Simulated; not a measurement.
# Fe2O2Br2, PBE: a self-consistent calculation at fixed positions

Program: an electronic-structure code (development build), plane waves with its own PAW datasets. The cell is a known structure type with other elements put in, then strained and with its atoms displaced. It was generated, and needn't be a real material.

## Input

Lengths are in Å, energies in eV and positions fractional. Keys for the starting density, mixing and convergence are left out.

```yaml
crystal:
  lattice:
    - [3.888869, -0.003715, -0.001572]
    - [-0.003269, 3.427459, -0.012175]
    - [-0.003206, -0.028223, 7.899957]
  atoms:
    - { symbol: Fe, position: [0.000294, 0.486327, 0.091166] }
    - { symbol: Fe, position: [0.485772, 0.026023, 0.906268] }
    - { symbol: O, position: [0.9957, 0.994603, 0.913663] }
    - { symbol: O, position: [0.494795, 0.483114, 0.079701] }
    - { symbol: Br, position: [0.011766, 0.997165, 0.310627] }
    - { symbol: Br, position: [0.486346, 0.512549, 0.710018] }
kpoints:
  mp_grid: { grid: [5, 5, 3], shift: [0.5, 0.5, 0.0] }
magnetization:
  spin_polarized: false
scf:
  occupations: { method: fermi_dirac }
  lower_state_search: "off"
hamiltonian:
  pseudopotentials: { kind: paw }
  xc: pbe
basis:
  ecutwfc: 420
```

## Result

- Free energy: -15660.4477 eV per cell, -2610.0746 eV per atom (its zero depends on the PAW datasets)
- Energy extrapolated to zero smearing: -15660.2983 eV per cell
- Valence electrons: 58
- k-points at the start of the run: 38
- Spin: not polarised

Electrons near each atom are the smooth valence density's integral over a sphere (radii in Å: Fe 1.40, O 0.95, Br 1.40). The spheres may overlap, only waves up to 11 Å⁻¹ are summed, and the values aren't ionic charges.

| Atom | Electrons |
|---|---|
| Fe 1 | 15.88 |
| Fe 2 | 16.13 |
| O 3 | 5.59 |
| O 4 | 5.60 |
| Br 5 | 6.07 |
| Br 6 | 6.18 |

Long-wave Fourier components of the smooth valence density, as its integral over the cell times exp(-iG·r), in electrons:

| h k l | d, Å | Re | Im |
|---|---|---|---|
| 0 0 1 | 7.900 | 31.3 | 0.64 |
| 0 0 2 | 3.950 | 8.46 | 1.28 |
| 1 0 0 | 3.889 | 0.04 | -1.84 |
| 1 0 -1 | 3.490 | -0.90 | 14.5 |
| 1 0 1 | 3.488 | 0.11 | -16.1 |
| 0 1 0 | 3.427 | -0.07 | -3.04 |
| 0 1 -1 | 3.152 | -0.67 | -14.1 |
| 0 1 1 | 3.136 | -0.62 | 8.50 |
| 1 0 -2 | 2.772 | -0.28 | 9.91 |
| 1 0 2 | 2.770 | 1.09 | -10.1 |
| 0 0 3 | 2.633 | -0.26 | -0.76 |
| 0 1 -2 | 2.598 | -0.65 | -29.5 |
| 0 1 2 | 2.580 | 0.01 | 26.6 |
| 1 -1 0 | 2.574 | -8.43 | -1.87 |

This state isn't known to be the ground state.
